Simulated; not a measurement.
# Sr2Ag2As2, r2SCAN: a self-consistent calculation at fixed positions

Program: an electronic-structure code (development build), plane waves with its own PAW datasets. The cell is strained, with displaced atoms. It was generated, and needn't be a real material.

## Input

Lengths are in Å, energies in eV and positions fractional. Keys for the starting density, mixing and convergence are left out.

```yaml
crystal:
  lattice:
    - [4.542911, -0.014396, -0.02535]
    - [-2.283923, 3.867224, 0.014087]
    - [-0.046407, 0.002985, 8.2517]
  atoms:
    - { symbol: Sr, position: [0.962807, 0.999462, 0.9542] }
    - { symbol: Sr, position: [0.994182, 0.969912, 0.516446] }
    - { symbol: Ag, position: [0.379902, 0.636717, 0.743515] }
    - { symbol: Ag, position: [0.677902, 0.382911, 0.285701] }
    - { symbol: As, position: [0.327148, 0.658753, 0.220198] }
    - { symbol: As, position: [0.682385, 0.315802, 0.778808] }
kpoints:
  mp_grid: { grid: [5, 5, 2], shift: [0.5, 0.0, 0.5] }
magnetization:
  spin_polarized: false
scf:
  occupations: { method: fermi_dirac }
  lower_state_search: "off"
hamiltonian:
  pseudopotentials: { kind: paw }
  xc: r2scan
basis:
  ecutwfc: 500
```

## Result

- Free energy: -32051.3119 eV per cell, -5341.8853 eV per atom (its zero depends on the PAW datasets)
- Energy extrapolated to zero smearing: -32051.3033 eV per cell
- Valence electrons: 88
- k-points at the start of the run: 25
- Spin: not polarised

Electrons near each atom are the smooth valence density's integral over a sphere (radii in Å: Sr 1.40, Ag 1.40, As 1.40). The spheres may overlap, only waves up to 11 Å⁻¹ are summed, and the values aren't ionic charges.

| Atom | Electrons |
|---|---|
| Sr 1 | 8.13 |
| Sr 2 | 8.03 |
| Ag 3 | 18.28 |
| Ag 4 | 18.16 |
| As 5 | 14.09 |
| As 6 | 14.32 |

Long-wave Fourier components of the smooth valence density, as the integral over the cell of the density times exp(-iG·r), in electrons:

| h k l | d, Å | Re | Im |
|---|---|---|---|
| 0 0 1 | 8.251 | 0.20 | 3.72 |
| 0 0 2 | 4.126 | -39.8 | 7.39 |
| 1 -1 0 | 3.926 | -6.62 | 2.53 |
| 1 0 0 | 3.904 | -15.7 | 5.16 |
| 0 1 0 | 3.860 | -19.8 | 1.48 |
| 1 -1 -1 | 3.559 | 7.95 | 1.48 |
| 1 0 -1 | 3.542 | -2.06 | 0.15 |
| 1 -1 1 | 3.531 | -11.4 | 8.11 |
| 1 0 1 | 3.517 | 1.40 | -2.97 |
| 0 1 1 | 3.497 | 0.12 | 5.15 |
| 0 1 -1 | 3.495 | 1.24 | -4.05 |
| 1 -1 -2 | 2.858 | 10.8 | -1.94 |
| 1 0 -2 | 2.849 | 41.6 | -0.95 |
| 1 -1 2 | 2.830 | 32.6 | -3.12 |

This state isn't known to be the ground state.
